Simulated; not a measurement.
# Si4U2Pd4, PBE: a self-consistent calculation at fixed positions

Program: an electronic-structure code (development build), plane waves with its own PAW datasets. The cell matches entry 1537977 of the Crystallography Open Database, at 1.024 times its volume per atom.

## Input

Lengths are in Å, energies in eV and positions fractional. Keys for the starting density, mixing and convergence are left out.

```yaml
crystal:
  lattice:
    - [0.0, 0.0, 9.9528482]
    - [-4.26421026, 4.26421026, 0.0]
    - [2.13210513, 2.13210513, -4.9764241]
  atoms:
    - { symbol: Si, position: [0.383, 0.0, 0.0] }
    - { symbol: Si, position: [0.883, 0.5, 0.0] }
    - { symbol: Si, position: [0.117, 0.5, 0.0] }
    - { symbol: Si, position: [0.617, 0.0, 0.0] }
    - { symbol: U, position: [0.0, 0.0, 0.0] }
    - { symbol: U, position: [0.5, 0.5, 0.0] }
    - { symbol: Pd, position: [0.0, 0.75, 0.5] }
    - { symbol: Pd, position: [0.5, 0.25, 0.5] }
    - { symbol: Pd, position: [0.0, 0.25, 0.5] }
    - { symbol: Pd, position: [0.5, 0.75, 0.5] }
kpoints:
  mp_grid: { grid: [4, 3, 6], shift: [0.5, 0.5, 0.0] }
magnetization:
  spin_polarized: true
scf:
  occupations: { method: methfessel_paxton, width: 0.0156 }
hamiltonian:
  pseudopotentials: { kind: paw }
  xc: pbe
basis:
  ecutwfc: 420
```

## Result

- Free energy: -58621.6766 eV per cell, -5862.1677 eV per atom (its zero depends on the PAW datasets)
- Energy extrapolated to zero smearing: -58621.6766 eV per cell
- Valence electrons: 116
- k-points at the start of the run: 36 (the crystal's symmetry wasn't imposed)
- Spin: collinear
- Total spin moment of the cell: about 0.0 μB

Electrons near each atom are the smooth valence density's integral over a sphere (radii in Å: Si 1.40, U 1.40, Pd 1.40). The spheres may overlap, only waves up to 11 Å⁻¹ are summed, and the values aren't ionic charges. The spin moments are the program's own, from other spheres that don't overlap.

| Atom | Electrons | Spin moment, μB |
|---|---|---|
| Si 1 | 3.61 | 0.01 |
| Si 2 | 3.61 | -0.01 |
| Si 3 | 3.61 | -0.01 |
| Si 4 | 3.61 | 0.01 |
| U 5 | 10.75 | -2.22 |
| U 6 | 10.75 | 2.22 |
| Pd 7 | 17.48 | 0.00 |
| Pd 8 | 17.48 | 0.00 |
| Pd 9 | 17.48 | 0.00 |
| Pd 10 | 17.48 | 0.00 |

Long-wave Fourier components of the smooth valence density, as the integral over the cell of the density times exp(-iG·r), in electrons:

| h k l | d, Å | Re | Im |
|---|---|---|---|
| 2 0 -1 | 4.976 | -40.5 | 0.00 |
| 1 1 0 | 3.920 | 9.87 | 0.00 |
| 1 1 -1 | 3.920 | 9.88 | 0.00 |
| 1 -1 0 | 3.920 | 9.87 | 0.00 |
| 1 -1 -1 | 3.920 | 9.88 | 0.00 |
| 0 0 1 | 3.015 | -31.6 | 0.00 |
| 0 2 0 | 3.015 | -31.6 | 0.00 |
| 3 1 -2 | 2.619 | 9.93 | 0.00 |
| 3 1 -1 | 2.619 | 9.92 | 0.00 |
| 3 -1 -2 | 2.619 | 9.93 | 0.00 |
| 3 -1 -1 | 2.619 | 9.92 | 0.00 |
| 2 0 0 | 2.579 | 49.1 | 0.00 |
| 2 0 -2 | 2.579 | 49.1 | 0.00 |
| 2 2 -1 | 2.579 | 49.1 | 0.00 |

This state isn't known to be the ground state. An open f shell has many self-consistent states, and a run often ends in a higher one.
